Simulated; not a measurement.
# Cr2F4NaWO3, r2SCAN: a self-consistent calculation at fixed positions

Program: an electronic-structure code (development build), plane waves with its own PAW datasets. The cell is a stack of two films. It was generated, and needn't be a real material.

## Input

Lengths are in Å, energies in eV and positions fractional. Keys for the starting density, mixing and convergence are left out.

```yaml
crystal:
  lattice:
    - [4.260459, -0.030431, -0.00129]
    - [-0.170744, -3.620334, -0.019272]
    - [-0.002766, 0.048499, 9.084122]
  atoms:
    - { symbol: Cr, position: [0.008293, 0.700642, 0.055863] }
    - { symbol: Cr, position: [0.500368, 0.188488, 0.322803] }
    - { symbol: F, position: [0.295802, 0.73332, 0.217287] }
    - { symbol: F, position: [0.198943, 0.162952, 0.479956] }
    - { symbol: F, position: [0.6976, 0.655113, 0.423673] }
    - { symbol: F, position: [0.802347, 0.239863, 0.162724] }
    - { symbol: Na, position: [0.42186, 0.685318, 0.672507] }
    - { symbol: W, position: [0.922997, 0.193232, 0.867963] }
    - { symbol: O, position: [0.421709, 0.195075, 0.86847] }
    - { symbol: O, position: [0.920848, 0.195385, 0.671413] }
    - { symbol: O, position: [0.919417, 0.680796, 0.864468] }
kpoints:
  mp_grid: { grid: [4, 5, 2], shift: [0.0, 0.0, 0.0] }
magnetization:
  spin_polarized: false
scf:
  occupations: { method: fermi_dirac, width: 0.0125 }
  lower_state_search: "off"
hamiltonian:
  pseudopotentials: { kind: paw }
  xc: r2scan
basis:
  ecutwfc: 500
```

## Result

- Free energy: -23592.7709 eV per cell, -2144.7974 eV per atom (its zero depends on the PAW datasets)
- Energy extrapolated to zero smearing: -23592.7673 eV per cell
- Valence electrons: 97
- k-points at the start of the run: 22
- Spin: not polarised

Electrons near each atom are the smooth valence density's integral over a sphere (radii in Å: Cr 1.40, F 0.96, Na 1.40, W 1.40, O 0.95). The spheres may overlap, only waves up to 11 Å⁻¹ are summed, and the values aren't ionic charges.

| Atom | Electrons |
|---|---|
| Cr 1 | 14.06 |
| Cr 2 | 13.26 |
| F 3 | 6.75 |
| F 4 | 6.68 |
| F 5 | 6.67 |
| F 6 | 6.74 |
| Na 7 | 8.21 |
| W 8 | 13.81 |
| O 9 | 5.65 |
| O 10 | 5.71 |
| O 11 | 6.14 |

Long-wave Fourier components of the smooth valence density, as its integral over the cell times exp(-iG·r), in electrons:

| h k l | d, Å | Re | Im |
|---|---|---|---|
| 0 0 1 | 9.084 | 8.22 | -2.01 |
| 0 0 2 | 4.542 | -6.03 | 10.2 |
| 1 0 0 | 4.257 | 6.91 | 2.86 |
| 1 0 -1 | 3.856 | 22.7 | -5.56 |
| 1 0 1 | 3.853 | 20.0 | 15.8 |
| 0 1 0 | 3.621 | 1.64 | -6.20 |
| 0 1 -1 | 3.376 | -3.64 | 5.64 |
| 0 1 1 | 3.352 | -0.98 | 5.37 |
| 1 0 -2 | 3.108 | 19.9 | 7.67 |
| 1 0 2 | 3.104 | 9.79 | -7.36 |
| 0 0 3 | 3.028 | -2.49 | -1.29 |
| 0 1 -2 | 2.846 | -17.3 | 1.10 |
| 0 1 2 | 2.817 | 12.6 | 12.0 |
| 1 -1 0 | 2.814 | -7.09 | -6.29 |

This state isn't known to be the ground state.
